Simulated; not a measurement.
# Nb2S8Cu2Cs4, PBE: a self-consistent calculation at fixed positions

Program: an electronic-structure code (development build), plane waves with its own PAW datasets. The cell is a slab in vacuum. It was generated, and needn't be a real material.

## Input

Lengths are in Å, energies in eV and positions fractional. Keys for the starting density, mixing and convergence are left out.

```yaml
crystal:
  lattice:
    - [14.648437, 0.0, 0.0]
    - [0.061075, 5.685481, 0.0]
    - [0.0, 0.0, 17.158974]
  atoms:
    - { symbol: Nb, position: [0.133529, 0.083383, 0.172465] }
    - { symbol: Nb, position: [0.637103, 0.395212, 0.178366] }
    - { symbol: S, position: [0.191188, 0.380569, 0.292182] }
    - { symbol: S, position: [0.249581, 0.877055, 0.13647] }
    - { symbol: S, position: [0.083761, 0.437451, 0.079834] }
    - { symbol: S, position: [0.989699, 0.921184, 0.22329] }
    - { symbol: S, position: [0.591408, 0.116297, 0.067385] }
    - { symbol: S, position: [0.512418, 0.618715, 0.207313] }
    - { symbol: S, position: [0.674327, 0.157549, 0.282693] }
    - { symbol: S, position: [0.75978, 0.566975, 0.144313] }
    - { symbol: Cu, position: [0.125458, 0.685358, 0.176913] }
    - { symbol: Cu, position: [0.626013, 0.868871, 0.177869] }
    - { symbol: Cs, position: [0.347354, 0.372191, 0.05458] }
    - { symbol: Cs, position: [0.88101, 0.357673, 0.31144] }
    - { symbol: Cs, position: [0.3941, 0.082638, 0.299141] }
    - { symbol: Cs, position: [0.84449, 0.12533, 0.053277] }
kpoints:
  mp_grid: { grid: [2, 3, 1], shift: [0.0, 0.0, 0.0] }
magnetization:
  spin_polarized: false
scf:
  occupations: { method: fermi_dirac }
  lower_state_search: "off"
hamiltonian:
  pseudopotentials: { kind: paw }
  xc: pbe
basis:
  ecutwfc: 420
```

## Result

- Free energy: -52266.7280 eV per cell, -3266.6705 eV per atom (its zero depends on the PAW datasets)
- Energy extrapolated to zero smearing: -52266.7260 eV per cell
- Valence electrons: 148
- k-points at the start of the run: 4
- Spin: not polarised

Electrons near each atom are the smooth valence density's integral over a sphere (radii in Å: Nb 1.40, S 1.32, Cu 1.40, Cs 1.40). The spheres may overlap, only waves up to 11 Å⁻¹ are summed, and the values aren't ionic charges.

| Atom | Electrons |
|---|---|
| Nb 1 | 11.40 |
| Nb 2 | 11.69 |
| S 3 | 5.08 |
| S 4 | 5.58 |
| S 5 | 5.22 |
| S 6 | 5.25 |
| S 7 | 5.22 |
| S 8 | 5.44 |
| S 9 | 5.35 |
| S 10 | 5.52 |
| Cu 11 | 18.82 |
| Cu 12 | 18.53 |
| Cs 13 | 6.68 |
| Cs 14 | 6.68 |
| Cs 15 | 6.68 |
| Cs 16 | 6.68 |

Long-wave Fourier components of the smooth valence density, as its integral over the cell times exp(-iG·r), in electrons:

| h k l | d, Å | Re | Im |
|---|---|---|---|
| 0 0 1 | 17.159 | 56.3 | -116 |
| 1 0 0 | 14.648 | -0.33 | 1.67 |
| 1 0 1 | 11.140 | 1.03 | 0.34 |
| 1 0 -1 | 11.140 | -1.76 | -0.28 |
| 0 0 2 | 8.579 | -51.5 | -67.0 |
| 1 0 2 | 7.403 | 0.48 | -1.22 |
| 1 0 -2 | 7.403 | 1.04 | -1.34 |
| 2 0 0 | 7.324 | -8.34 | -48.7 |
| 2 0 1 | 6.736 | -51.1 | -19.5 |
| 2 0 -1 | 6.736 | 40.9 | -29.4 |
| 0 0 3 | 5.720 | -43.2 | 6.88 |
| 0 1 0 | 5.686 | 5.22 | -1.58 |
| 2 0 2 | 5.570 | -49.1 | 39.2 |
| 2 0 -2 | 5.570 | 45.8 | 28.6 |

This state isn't known to be the ground state.
